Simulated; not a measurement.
# Li2ZrSO6, r2SCAN: a self-consistent calculation at fixed positions

Program: an electronic-structure code (development build), plane waves with its own PAW datasets. The cell is a known structure type with other elements put in, then strained and with its atoms displaced. It was generated, and needn't be a real material.

## Input

Lengths are in Å, energies in eV and positions fractional. Keys for the starting density, mixing and convergence are left out.

```yaml
crystal:
  lattice:
    - [5.06577, 3.0e-05, 0.000389]
    - [-2.532859, 4.385286, -0.001448]
    - [-2.532529, 1.46046, 4.519745]
  atoms:
    - { symbol: Li, position: [0.291646, 0.714308, 0.873786], spin: 0.1 }
    - { symbol: Li, position: [0.765538, 0.241894, 0.292529], spin: 0.1 }
    - { symbol: Zr, position: [0.998149, 0.999443, 0.984699], spin: 0.1 }
    - { symbol: S, position: [0.5017, 0.517642, 0.495803], spin: 0.1 }
    - { symbol: O, position: [0.150588, 0.291306, 0.230457], spin: 0.1 }
    - { symbol: O, position: [0.716519, 0.627704, 0.227432], spin: 0.1 }
    - { symbol: O, position: [0.387155, 0.867914, 0.23747], spin: 0.1 }
    - { symbol: O, position: [0.248694, 0.391833, 0.71648], spin: 0.1 }
    - { symbol: O, position: [0.625049, 0.11074, 0.731835], spin: 0.1 }
    - { symbol: O, position: [0.885085, 0.764317, 0.746811], spin: 0.1 }
kpoints:
  mp_grid: { grid: [4, 4, 4], shift: [0.0, 0.0, 0.0] }
magnetization:
  spin_polarized: true
scf:
  occupations: { method: fermi_dirac, width: 0.0637 }
hamiltonian:
  pseudopotentials: { kind: paw }
  xc: r2scan
basis:
  ecutwfc: 500
total_charge: -1.0
```

## Result

- Free energy: -8916.3275 eV per cell, -891.6328 eV per atom (its zero depends on the PAW datasets)
- Energy extrapolated to zero smearing: -8916.3137 eV per cell
- Valence electrons: 61
- k-points at the start of the run: 36
- Spin: collinear, with every site's spin moment under 0.01 μB

Electrons near each atom are the smooth valence density's integral over a sphere (radii in Å: Li 1.40, Zr 1.40, S 1.32, O 0.95). The spheres may overlap, only waves up to 11 Å⁻¹ are summed, and the values aren't ionic charges.

| Atom | Electrons |
|---|---|
| Li 1 | 3.68 |
| Li 2 | 3.46 |
| Zr 3 | 11.25 |
| S 4 | 5.87 |
| O 5 | 5.76 |
| O 6 | 5.79 |
| O 7 | 5.81 |
| O 8 | 5.78 |
| O 9 | 5.77 |
| O 10 | 5.83 |

Long-wave Fourier components of the smooth valence density, as its integral over the cell times exp(-iG·r), in electrons:

| h k l | d, Å | Re | Im |
|---|---|---|---|
| 0 0 1 | 4.520 | 5.52 | 0.10 |
| 1 0 0 | 4.173 | 2.33 | -0.38 |
| 0 1 0 | 4.173 | 3.06 | 1.50 |
| 1 -1 -1 | 4.173 | 3.49 | -0.88 |
| 1 -1 0 | 3.684 | 10.5 | 4.36 |
| 1 0 -1 | 3.683 | 10.9 | -3.74 |
| 0 1 1 | 3.681 | 10.0 | 5.02 |
| 0 1 -1 | 2.683 | 6.37 | 0.79 |
| 1 0 1 | 2.682 | 5.93 | 0.65 |
| 1 -1 -2 | 2.682 | 4.49 | 0.64 |
| 2 -1 -1 | 2.533 | -1.62 | 0.32 |
| 1 1 0 | 2.532 | -1.55 | 1.29 |
| 1 -2 -1 | 2.532 | -0.36 | 0.66 |
| 1 -1 1 | 2.307 | 3.04 | 0.43 |

This state isn't known to be the ground state.
